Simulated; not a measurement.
# Ga8Se8, a composed functional: a self-consistent calculation at fixed positions

Program: an electronic-structure code (development build), plane waves with its own PAW datasets. The cell matches entry 2106698 of the Crystallography Open Database, at 1.026 times its volume per atom.

## Input

Lengths are in Å, energies in eV and positions fractional. Keys for the starting density, mixing and convergence are left out.

```yaml
crystal:
  lattice:
    - [3.787026, 0.0, 0.0]
    - [-1.893513, 3.279665, 0.0]
    - [0.0, 0.0, 32.262837]
  atoms:
    - { symbol: Ga, position: [0.0, 0.0, 0.0394] }
    - { symbol: Ga, position: [0.0, 0.0, 0.5394] }
    - { symbol: Se, position: [0.6667, 0.3333, 0.9255] }
    - { symbol: Se, position: [0.3334, 0.6667, 0.4255] }
    - { symbol: Ga, position: [0.3333, 0.6667, 0.2119] }
    - { symbol: Ga, position: [0.6666, 0.3333, 0.7119] }
    - { symbol: Ga, position: [0.3333, 0.6667, 0.288] }
    - { symbol: Ga, position: [0.6666, 0.3333, 0.788] }
    - { symbol: Ga, position: [0.0, 0.0, 0.962] }
    - { symbol: Ga, position: [0.0, 0.0, 0.462] }
    - { symbol: Se, position: [0.0, 0.0, 0.1781] }
    - { symbol: Se, position: [0.0, 0.0, 0.6781] }
    - { symbol: Se, position: [0.0, 0.0, 0.3274] }
    - { symbol: Se, position: [0.0, 0.0, 0.8274] }
    - { symbol: Se, position: [0.6667, 0.3333, 0.0752] }
    - { symbol: Se, position: [0.3334, 0.6667, 0.5752] }
kpoints:
  mp_grid: { grid: [6, 6, 1], shift: [0.0, 0.0, 0.0] }
magnetization:
  spin_polarized: false
scf:
  occupations: { method: gaussian, width: 0.0256 }
  lower_state_search: "off"
hamiltonian:
  pseudopotentials: { kind: paw }
  xc:
    exchange: { pbe: { weight: 1.0, kappa: 0.47, mu: 0.1471 } }
    correlation: pbe
basis:
  ecutwfc: 420
```

## Result

- Free energy: -73388.8866 eV per cell, -4586.8054 eV per atom (its zero depends on the PAW datasets)
- Energy extrapolated to zero smearing: -73388.8866 eV per cell
- Valence electrons: 232
- k-points at the start of the run: 13
- Spin: not polarised

Electrons near each atom are the smooth valence density's integral over a sphere (radii in Å: Ga 1.40, Se 1.40). The spheres may overlap, only waves up to 11 Å⁻¹ are summed, and the values aren't ionic charges.

| Atom | Electrons |
|---|---|
| Ga 1 | 12.09 |
| Ga 2 | 12.09 |
| Se 3 | 15.03 |
| Se 4 | 15.03 |
| Ga 5 | 12.16 |
| Ga 6 | 12.16 |
| Ga 7 | 12.03 |
| Ga 8 | 12.03 |
| Ga 9 | 12.07 |
| Ga 10 | 12.07 |
| Se 11 | 15.05 |
| Se 12 | 15.05 |
| Se 13 | 14.98 |
| Se 14 | 14.98 |
| Se 15 | 15.07 |
| Se 16 | 15.07 |

Long-wave Fourier components of the smooth valence density, as its integral over the cell times exp(-iG·r), in electrons:

| h k l | d, Å | Re | Im |
|---|---|---|---|
| 0 0 2 | 16.131 | -0.30 | 0.72 |
| 0 0 4 | 8.066 | 19.0 | 0.90 |
| 0 0 6 | 5.377 | -1.49 | -4.84 |
| 0 0 8 | 4.033 | -111 | 6.97 |
| 0 1 0 | 3.280 | 42.1 | 0.00 |
| 1 0 0 | 3.280 | 42.1 | 0.00 |
| 1 -1 0 | 3.280 | 42.1 | 0.00 |
| 0 1 1 | 3.263 | 31.8 | -35.5 |
| 0 1 -1 | 3.263 | -31.8 | -35.5 |
| 1 0 1 | 3.263 | -31.8 | 35.5 |
| 1 0 -1 | 3.263 | 31.9 | 35.5 |
| 1 -1 1 | 3.263 | 31.8 | -35.5 |
| 1 -1 -1 | 3.263 | -31.9 | -35.5 |
| 0 0 10 | 3.226 | -0.44 | 1.07 |

This state isn't known to be the ground state.
